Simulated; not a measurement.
# Sn2Sb4Zn2, HSE06: a self-consistent calculation at fixed positions

Program: an electronic-structure code (development build), plane waves with its own PAW datasets. The cell is a known structure type with other elements put in, at an estimated volume. It was generated, and needn't be a real material.

## Input

Lengths are in Å, energies in eV and positions fractional. Keys for the starting density, mixing and convergence are left out.

```yaml
crystal:
  lattice:
    - [0.0, 6.268124, 0.0]
    - [6.268124, 0.0, 0.0]
    - [3.134062, 3.134062, -6.268124]
  atoms:
    - { symbol: Sn, position: [0.5, 0.5, 0.0] }
    - { symbol: Sn, position: [0.25, 0.75, 0.5] }
    - { symbol: Sb, position: [0.375, 0.362, 0.75] }
    - { symbol: Sb, position: [0.638, 0.125, 0.25] }
    - { symbol: Sb, position: [0.875, 0.888, 0.75] }
    - { symbol: Sb, position: [0.112, 0.625, 0.25] }
    - { symbol: Zn, position: [0.0, 0.0, 0.0] }
    - { symbol: Zn, position: [0.75, 0.25, 0.5] }
kpoints:
  mp_grid: { grid: [2, 2, 2], shift: [0, 0, 0] }
magnetization:
  spin_polarized: false
scf:
  occupations: { method: fermi_dirac }
hamiltonian:
  pseudopotentials: { kind: paw }
  xc: hse06
basis:
  ecutwfc: 420
```

## Result

The hybrid ran on the mesh above. Its free energy and density were then corrected to a 3×3×3 mesh, by adding the change that a PBE run showed between the two meshes.

- Free energy: -44650.3557 eV per cell, -5581.2945 eV per atom (its zero depends on the PAW datasets)
- Valence electrons: 112
- k-points at the start of the run: 4
- Spin: not polarised

Electrons near each atom are the smooth valence density's integral over a sphere (radii in Å: Sn 1.40, Sb 1.40, Zn 1.40). The spheres may overlap, only waves up to 11 Å⁻¹ are summed, and the values aren't ionic charges.

| Atom | Electrons |
|---|---|
| Sn 1 | 12.32 |
| Sn 2 | 12.32 |
| Sb 3 | 13.22 |
| Sb 4 | 13.22 |
| Sb 5 | 13.22 |
| Sb 6 | 13.22 |
| Zn 7 | 11.25 |
| Zn 8 | 11.25 |

Long-wave Fourier components of the smooth valence density, as its integral over the cell times exp(-iG·r), in electrons:

| h k l | d, Å | Re | Im |
|---|---|---|---|
| 0 1 0 | 5.606 | 0.51 | -0.51 |
| 0 1 1 | 5.606 | 0.51 | 0.51 |
| 1 0 0 | 5.606 | 0.51 | 0.51 |
| 1 0 1 | 5.606 | 0.51 | -0.51 |
| 1 1 0 | 3.619 | 37.3 | 40.8 |
| 1 1 2 | 3.619 | 37.3 | -40.8 |
| 1 -1 1 | 3.619 | 37.3 | 40.8 |
| 1 -1 -1 | 3.619 | 37.3 | -40.8 |
| 0 1 2 | 3.477 | -1.12 | 1.12 |
| 0 1 -1 | 3.477 | -1.12 | -1.12 |
| 1 0 2 | 3.477 | -1.12 | -1.12 |
| 1 0 -1 | 3.477 | -1.12 | 1.12 |
| 0 0 2 | 3.134 | -2.66 | 0.00 |
| 0 2 1 | 3.134 | -2.46 | 0.00 |

This state isn't known to be the ground state.
